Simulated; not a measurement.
# PtY2Si4Al6, PBE: a self-consistent calculation at fixed positions

Program: an electronic-structure code (development build), plane waves with its own PAW datasets. The cell is a known structure type with other elements put in, then strained and with its atoms displaced. It was generated, and needn't be a real material.

## Input

Lengths are in Å, energies in eV and positions fractional. Keys for the starting density, mixing and convergence are left out.

```yaml
crystal:
  lattice:
    - [4.16624, -0.000116, 3.9e-05]
    - [-2.08322, 3.608232, 1.3e-05]
    - [-2.082995, 1.202933, 17.045547]
  atoms:
    - { symbol: Pt, position: [0.007355, 0.028532, 0.013511] }
    - { symbol: "Y", position: [0.409849, 0.554198, 0.299622] }
    - { symbol: "Y", position: [0.56828, 0.424192, 0.690759] }
    - { symbol: Si, position: [0.149005, 0.898884, 0.409412] }
    - { symbol: Si, position: [0.820427, 0.125516, 0.595999] }
    - { symbol: Al, position: [0.728957, 0.376904, 0.044542] }
    - { symbol: Al, position: [0.320466, 0.684618, 0.954547] }
    - { symbol: Al, position: [0.821439, 0.197491, 0.449387] }
    - { symbol: Al, position: [0.188771, 0.870268, 0.548207] }
    - { symbol: Si, position: [0.771008, 0.247039, 0.205173] }
    - { symbol: Si, position: [0.282787, 0.720169, 0.800768] }
    - { symbol: Al, position: [0.053167, 0.927049, 0.147861] }
    - { symbol: Al, position: [0.927917, 0.061795, 0.850569] }
kpoints:
  mp_grid: { grid: [5, 5, 1], shift: [0.5, 0.5, 0.0] }
magnetization:
  spin_polarized: false
scf:
  occupations: { method: fermi_dirac }
  lower_state_search: "off"
hamiltonian:
  pseudopotentials: { kind: paw }
  xc: pbe
basis:
  ecutwfc: 420
```

## Result

- Free energy: -25994.1024 eV per cell, -1999.5463 eV per atom (its zero depends on the PAW datasets)
- Energy extrapolated to zero smearing: -25994.0396 eV per cell
- Valence electrons: 74
- k-points at the start of the run: 13
- Spin: not polarised

Electrons near each atom are the smooth valence density's integral over a sphere (radii in Å: Pt 1.40, Y 1.40, Si 1.40, Al 1.40). The spheres may overlap, only waves up to 11 Å⁻¹ are summed, and the values aren't ionic charges.

| Atom | Electrons |
|---|---|
| Pt 1 | 17.44 |
| Y 2 | 8.88 |
| Y 3 | 8.87 |
| Si 4 | 3.57 |
| Si 5 | 3.58 |
| Al 6 | 2.50 |
| Al 7 | 2.24 |
| Al 8 | 2.23 |
| Al 9 | 2.29 |
| Si 10 | 3.45 |
| Si 11 | 3.43 |
| Al 12 | 2.34 |
| Al 13 | 2.08 |

Long-wave Fourier components of the smooth valence density, as its integral over the cell times exp(-iG·r), in electrons:

| h k l | d, Å | Re | Im |
|---|---|---|---|
| 0 0 1 | 17.046 | 9.79 | -1.66 |
| 0 0 2 | 8.523 | 5.15 | -3.61 |
| 0 0 3 | 5.682 | 22.9 | -2.48 |
| 0 0 4 | 4.261 | 14.4 | -4.27 |
| 1 -1 -1 | 3.599 | 3.73 | 3.82 |
| 0 1 0 | 3.599 | 4.75 | -3.22 |
| 1 0 0 | 3.599 | 5.09 | -0.98 |
| 1 -1 0 | 3.573 | 15.4 | 2.31 |
| 0 1 1 | 3.573 | 15.2 | -2.02 |
| 1 0 -1 | 3.573 | 18.2 | 1.70 |
| 1 -1 -2 | 3.473 | 12.4 | 2.32 |
| 0 1 -1 | 3.473 | 10.6 | -0.39 |
| 1 0 1 | 3.472 | 10.6 | -2.63 |
| 0 0 5 | 3.409 | 5.50 | -7.45 |

This state isn't known to be the ground state.
